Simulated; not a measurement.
# YB2, a composed functional: a self-consistent calculation at fixed positions

Program: an electronic-structure code (development build), plane waves with its own PAW datasets. The cell is strained, with displaced atoms. It was generated, and needn't be a real material.

## Input

Lengths are in Å, energies in eV and positions fractional. Keys for the starting density, mixing and convergence are left out.

```yaml
crystal:
  lattice:
    - [1.666611, 2.909138, 0.002368]
    - [-1.678082, 2.915761, 0.007096]
    - [-0.005512, 0.006369, 3.910504]
  atoms:
    - { symbol: "Y", position: [0.027066, 0.976432, 0.985055] }
    - { symbol: B, position: [0.34088, 0.329769, 0.501337] }
    - { symbol: B, position: [0.685706, 0.658773, 0.507431] }
kpoints:
  mp_grid: { grid: [4, 4, 3], shift: [0, 0, 0] }
magnetization:
  spin_polarized: false
scf:
  occupations: { method: fermi_dirac }
hamiltonian:
  pseudopotentials: { kind: paw }
  xc: { preset: r2scan0, exx: 0.258 }
basis:
  ecutwfc: 500
```

## Result

The hybrid ran on the mesh above. Its free energy and density were then corrected to a 6×6×5 mesh, by adding the change that an r2SCAN run showed between the two meshes.

- Free energy: -4174.1633 eV per cell, -1391.3878 eV per atom (its zero depends on the PAW datasets)
- Valence electrons: 17
- k-points at the start of the run: 26
- Spin: not polarised

Electrons near each atom are the smooth valence density's integral over a sphere (radii in Å: Y 1.40, B 1.15). The spheres may overlap, only waves up to 11 Å⁻¹ are summed, and the values aren't ionic charges.

| Atom | Electrons |
|---|---|
| Y 1 | 9.01 |
| B 2 | 2.88 |
| B 3 | 2.89 |

Long-wave Fourier components of the smooth valence density, as its integral over the cell times exp(-iG·r), in electrons:

| h k l | d, Å | Re | Im |
|---|---|---|---|
| 0 0 1 | 3.910 | 2.92 | 0.77 |
| 1 1 0 | 2.912 | 3.64 | -0.04 |
| 0 1 0 | 2.905 | 3.61 | 0.70 |
| 1 0 0 | 2.896 | 3.69 | -0.75 |
| 1 1 1 | 2.339 | 4.62 | 0.19 |
| 0 1 1 | 2.337 | 4.47 | 0.89 |
| 1 1 -1 | 2.332 | 4.52 | -0.44 |
| 1 0 -1 | 2.328 | 4.38 | -0.99 |
| 0 1 -1 | 2.328 | 4.59 | 0.26 |
| 1 0 1 | 2.326 | 4.43 | -0.37 |
| 0 0 2 | 1.955 | 3.34 | 0.44 |
| 1 2 0 | 1.682 | 2.05 | 0.23 |
| 2 1 0 | 1.676 | 2.00 | -0.37 |
| 1 -1 0 | 1.672 | 1.91 | -0.58 |

This state isn't known to be the ground state.
